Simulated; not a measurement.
# N2O2KI, a composed functional: a self-consistent calculation at fixed positions

Program: an electronic-structure code (development build), plane waves with its own PAW datasets. The cell is a known structure type with other elements put in, then strained and with its atoms displaced. It was generated, and needn't be a real material.

## Input

Lengths are in Å, energies in eV and positions fractional. Keys for the starting density, mixing and convergence are left out.

```yaml
crystal:
  lattice:
    - [1.401109, -4.17475, 0.013317]
    - [-0.024748, 2.314846, -3.730088]
    - [5.698605, 4.129231, 0.005295]
  atoms:
    - { symbol: "N", position: [0.321406, 0.645727, 0.077088] }
    - { symbol: "N", position: [0.624506, 0.338432, 0.942074] }
    - { symbol: O, position: [0.098196, 0.89507, 0.302186] }
    - { symbol: O, position: [0.877123, 0.064799, 0.710047] }
    - { symbol: K, position: [0.497662, 0.518367, 0.500994] }
    - { symbol: I, position: [0.965442, 0.991316, 0.996678] }
kpoints:
  mp_grid: { grid: [5, 5, 3], shift: [0.0, 0.5, 0.5] }
magnetization:
  spin_polarized: false
scf:
  occupations: { method: fermi_dirac, width: 0.0402 }
  lower_state_search: "off"
hamiltonian:
  pseudopotentials: { kind: paw }
  xc: { exchange: rpbe, correlation: lda }
total_charge: 1
basis:
  ecutwfc: 420
```

## Result

- Free energy: -11075.2146 eV per cell, -1845.8691 eV per atom (its zero depends on the PAW datasets)
- Energy extrapolated to zero smearing: -11075.1918 eV per cell
- Valence electrons: 47
- k-points at the start of the run: 38
- Spin: not polarised

Electrons near each atom are the smooth valence density's integral over a sphere (radii in Å: N 1.02, O 0.95, K 1.40, I 1.40). The spheres may overlap, only waves up to 11 Å⁻¹ are summed, and the values aren't ionic charges.

| Atom | Electrons |
|---|---|
| N 1 | 4.21 |
| N 2 | 4.23 |
| O 3 | 5.42 |
| O 4 | 5.52 |
| K 5 | 7.82 |
| I 6 | 14.95 |

Long-wave Fourier components of the smooth valence density, as its integral over the cell times exp(-iG·r), in electrons:

| h k l | d, Å | Re | Im |
|---|---|---|---|
| 0 0 1 | 6.599 | 11.9 | -0.02 |
| 1 0 0 | 3.743 | 8.46 | 2.26 |
| 1 -1 -1 | 3.734 | 8.21 | -0.23 |
| 0 1 0 | 3.725 | 9.64 | 2.14 |
| 1 -1 0 | 3.575 | 17.6 | 2.09 |
| 0 1 1 | 3.538 | 17.8 | 0.37 |
| 1 0 -1 | 3.534 | 19.1 | 2.38 |
| 0 0 2 | 3.299 | 12.7 | 0.42 |
| 1 0 1 | 3.034 | 1.84 | 1.51 |
| 0 1 -1 | 3.012 | 3.06 | -1.91 |
| 1 -1 -2 | 2.999 | 2.00 | 0.29 |
| 1 -1 1 | 2.767 | -3.47 | 1.83 |
| 0 1 2 | 2.736 | -2.39 | 0.96 |
| 1 0 -2 | 2.725 | -2.47 | 0.58 |

This state isn't known to be the ground state.
